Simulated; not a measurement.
# ScPd, ωPBEh: a self-consistent calculation at fixed positions

Program: an electronic-structure code (development build), plane waves with its own PAW datasets. The cell is a known structure type with other elements put in, at an estimated volume. It was generated, and needn't be a real material.

## Input

Lengths are in Å, energies in eV and positions fractional. Keys for the starting density, mixing and convergence are left out.

```yaml
crystal:
  lattice:
    - [0.0, 2.52305945, 2.52305945]
    - [2.52305945, 0.0, 2.52305945]
    - [2.52305945, 2.52305945, 0.0]
  atoms:
    - { symbol: Sc, position: [0.0, 0.0, 0.0], spin: 0.0 }
    - { symbol: Pd, position: [0.5, 0.5, 0.5], spin: 1.0 }
kpoints:
  mp_grid: { grid: [4, 4, 4], shift: [0, 0, 0] }
magnetization:
  spin_polarized: true
scf:
  occupations: { method: cold, width: 0.1167 }
hamiltonian:
  pseudopotentials: { kind: paw }
  xc: wpbeh
basis:
  ecutwfc: 420
```

## Result

The hybrid ran on the mesh above. Its free energy and density were then corrected to a 6×6×6 mesh, by adding the change that a PBE run showed between the two meshes.

- Free energy: -9110.3629 eV per cell, -4555.1815 eV per atom (its zero depends on the PAW datasets)
- Valence electrons: 29
- k-points at the start of the run: 8
- Spin: collinear, with every site's spin moment under 0.01 μB

Electrons near each atom are the smooth valence density's integral over a sphere (radii in Å: Sc 1.40, Pd 1.40). The spheres may overlap, only waves up to 11 Å⁻¹ are summed, and the values aren't ionic charges.

| Atom | Electrons |
|---|---|
| Sc 1 | 9.99 |
| Pd 2 | 17.73 |

Long-wave Fourier components of the smooth valence density, as the integral over the cell of the density times exp(-iG·r), in electrons:

| h k l | d, Å | Re | Im |
|---|---|---|---|
| 0 0 1 | 2.913 | -5.27 | 0.00 |
| 0 1 0 | 2.913 | -5.27 | 0.00 |
| 1 0 0 | 2.913 | -5.27 | 0.00 |
| 1 1 1 | 2.913 | -5.27 | 0.00 |
| 0 1 1 | 2.523 | 15.3 | 0.00 |
| 1 0 1 | 2.523 | 15.3 | 0.00 |
| 1 1 0 | 2.523 | 15.3 | 0.00 |
| 0 1 -1 | 1.784 | 9.52 | 0.00 |
| 1 0 -1 | 1.784 | 9.52 | 0.00 |
| 1 1 2 | 1.784 | 9.52 | 0.00 |
| 1 2 1 | 1.784 | 9.52 | 0.00 |
| 1 -1 0 | 1.784 | 9.52 | 0.00 |
| 2 1 1 | 1.784 | 9.52 | 0.00 |
| 0 1 2 | 1.522 | -1.86 | 0.00 |

This state isn't known to be the ground state.
